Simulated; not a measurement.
# CaMg2Sb2As, PBE: a self-consistent calculation at fixed positions

Program: an electronic-structure code (development build), plane waves with its own PAW datasets. The cell is a crystal's, with a point defect. It was generated, and needn't be a real material.

## Input

Lengths are in Å, energies in eV and positions fractional. Keys for the starting density, mixing and convergence are left out.

```yaml
crystal:
  lattice:
    - [4.843039, -0.097973, -0.076226]
    - [-2.506367, 4.286685, 0.034725]
    - [-0.12399, -0.006363, 7.968453]
  atoms:
    - { symbol: Ca, position: [0.032278, 0.023632, 0.020693] }
    - { symbol: Mg, position: [0.323059, 0.708861, 0.664252] }
    - { symbol: Mg, position: [0.638996, 0.348074, 0.421221] }
    - { symbol: Sb, position: [0.292331, 0.654604, 0.264652] }
    - { symbol: Sb, position: [0.642273, 0.303025, 0.76551] }
    - { symbol: As, position: [0.178639, 0.998114, 0.462822] }
kpoints:
  mp_grid: { grid: [4, 4, 3], shift: [0.5, 0.0, 0.5] }
magnetization:
  spin_polarized: false
scf:
  occupations: { method: fermi_dirac }
  lower_state_search: "off"
hamiltonian:
  pseudopotentials: { kind: paw }
  xc: pbe
basis:
  ecutwfc: 420
```

## Result

- Free energy: -23489.4628 eV per cell, -3914.9105 eV per atom (its zero depends on the PAW datasets)
- Energy extrapolated to zero smearing: -23489.4335 eV per cell
- Valence electrons: 75
- k-points at the start of the run: 24
- Spin: not polarised

Electrons near each atom are the smooth valence density's integral over a sphere (radii in Å: Ca 1.40, Mg 1.40, Sb 1.40, As 1.40). The spheres may overlap, only waves up to 11 Å⁻¹ are summed, and the values aren't ionic charges.

| Atom | Electrons |
|---|---|
| Ca 1 | 8.30 |
| Mg 2 | 9.01 |
| Mg 3 | 9.50 |
| Sb 4 | 13.17 |
| Sb 5 | 13.23 |
| As 6 | 14.36 |

Long-wave Fourier components of the smooth valence density, as its integral over the cell times exp(-iG·r), in electrons:

| h k l | d, Å | Re | Im |
|---|---|---|---|
| 0 0 1 | 7.965 | -17.8 | -0.84 |
| 1 -1 0 | 4.276 | -9.43 | -15.0 |
| 0 1 0 | 4.235 | 2.33 | -1.09 |
| 1 0 0 | 4.130 | -6.59 | -15.2 |
| 0 0 2 | 3.983 | -3.66 | 7.34 |
| 1 -1 -1 | 3.810 | -0.10 | 17.2 |
| 0 1 -1 | 3.743 | -8.60 | -0.53 |
| 0 1 1 | 3.736 | 9.30 | -1.70 |
| 1 -1 1 | 3.727 | 12.9 | 7.31 |
| 1 0 -1 | 3.709 | 19.1 | 15.1 |
| 1 0 1 | 3.625 | -4.53 | 2.41 |
| 1 -1 -2 | 2.954 | 6.80 | -15.6 |
| 1 0 -2 | 2.908 | 21.3 | 0.44 |
| 0 1 -2 | 2.905 | 9.37 | -5.76 |

This state isn't known to be the ground state.
